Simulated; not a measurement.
# Se4Y4F4, a composed functional: a self-consistent calculation at fixed positions

Program: an electronic-structure code (development build), plane waves with its own PAW datasets. The cell matches entry 2107099 of the Crystallography Open Database, at 1.005 times its volume per atom.

## Input

Lengths are in Å, energies in eV and positions fractional. Keys for the starting density, mixing and convergence are left out.

```yaml
crystal:
  lattice:
    - [9.92982, 0.0, 0.0]
    - [0.0, 6.325352, 0.0]
    - [0.0, 0.0, 4.087335]
  atoms:
    - { symbol: Se, position: [0.4216, 0.2332, 0.25] }
    - { symbol: Se, position: [0.5784, 0.7668, 0.75] }
    - { symbol: Se, position: [0.9216, 0.2668, 0.25] }
    - { symbol: Se, position: [0.0784, 0.7332, 0.75] }
    - { symbol: "Y", position: [0.1647, 0.0328, 0.25] }
    - { symbol: "Y", position: [0.8353, 0.9672, 0.75] }
    - { symbol: "Y", position: [0.6647, 0.4672, 0.25] }
    - { symbol: "Y", position: [0.3353, 0.5328, 0.75] }
    - { symbol: F, position: [0.469, 0.096, 0.75] }
    - { symbol: F, position: [0.531, 0.904, 0.25] }
    - { symbol: F, position: [0.969, 0.404, 0.75] }
    - { symbol: F, position: [0.031, 0.596, 0.25] }
kpoints:
  mp_grid: { grid: [2, 3, 5], shift: [0.0, 0.0, 0.5] }
magnetization:
  spin_polarized: false
scf:
  occupations: { method: fermi_dirac, width: 0.0131 }
  lower_state_search: "off"
hamiltonian:
  pseudopotentials: { kind: paw }
  xc: { exchange: slater, correlation: pbe }
basis:
  ecutwfc: 420
```

## Result

- Free energy: -39328.0225 eV per cell, -3277.3352 eV per atom (its zero depends on the PAW datasets)
- Energy extrapolated to zero smearing: -39328.0225 eV per cell
- Valence electrons: 136
- k-points at the start of the run: 12
- Spin: not polarised

Electrons near each atom are the smooth valence density's integral over a sphere (radii in Å: Se 1.40, Y 1.40, F 0.96). The spheres may overlap, only waves up to 11 Å⁻¹ are summed, and the values aren't ionic charges.

| Atom | Electrons |
|---|---|
| Se 1 | 15.04 |
| Se 2 | 15.04 |
| Se 3 | 15.04 |
| Se 4 | 15.04 |
| Y 5 | 8.77 |
| Y 6 | 8.77 |
| Y 7 | 8.77 |
| Y 8 | 8.77 |
| F 9 | 6.61 |
| F 10 | 6.61 |
| F 11 | 6.61 |
| F 12 | 6.61 |

Long-wave Fourier components of the smooth valence density, as its integral over the cell times exp(-iG·r), in electrons:

| h k l | d, Å | Re | Im |
|---|---|---|---|
| 1 1 0 | 5.335 | -9.63 | 0.00 |
| 1 -1 0 | 5.335 | -9.63 | 0.00 |
| 2 0 0 | 4.965 | 39.2 | 0.00 |
| 2 1 0 | 3.905 | 42.3 | 0.00 |
| 2 -1 0 | 3.905 | -42.3 | 0.00 |
| 0 1 1 | 3.433 | -38.6 | 0.00 |
| 0 1 -1 | 3.433 | 38.6 | 0.00 |
| 1 1 1 | 3.244 | -17.5 | 0.00 |
| 1 1 -1 | 3.244 | 17.5 | 0.00 |
| 1 -1 1 | 3.244 | -17.5 | 0.00 |
| 1 -1 -1 | 3.244 | 17.5 | 0.00 |
| 0 2 0 | 3.163 | -15.5 | 0.00 |
| 2 0 1 | 3.156 | 9.64 | 0.00 |
| 2 0 -1 | 3.156 | -9.64 | 0.00 |

This state isn't known to be the ground state.
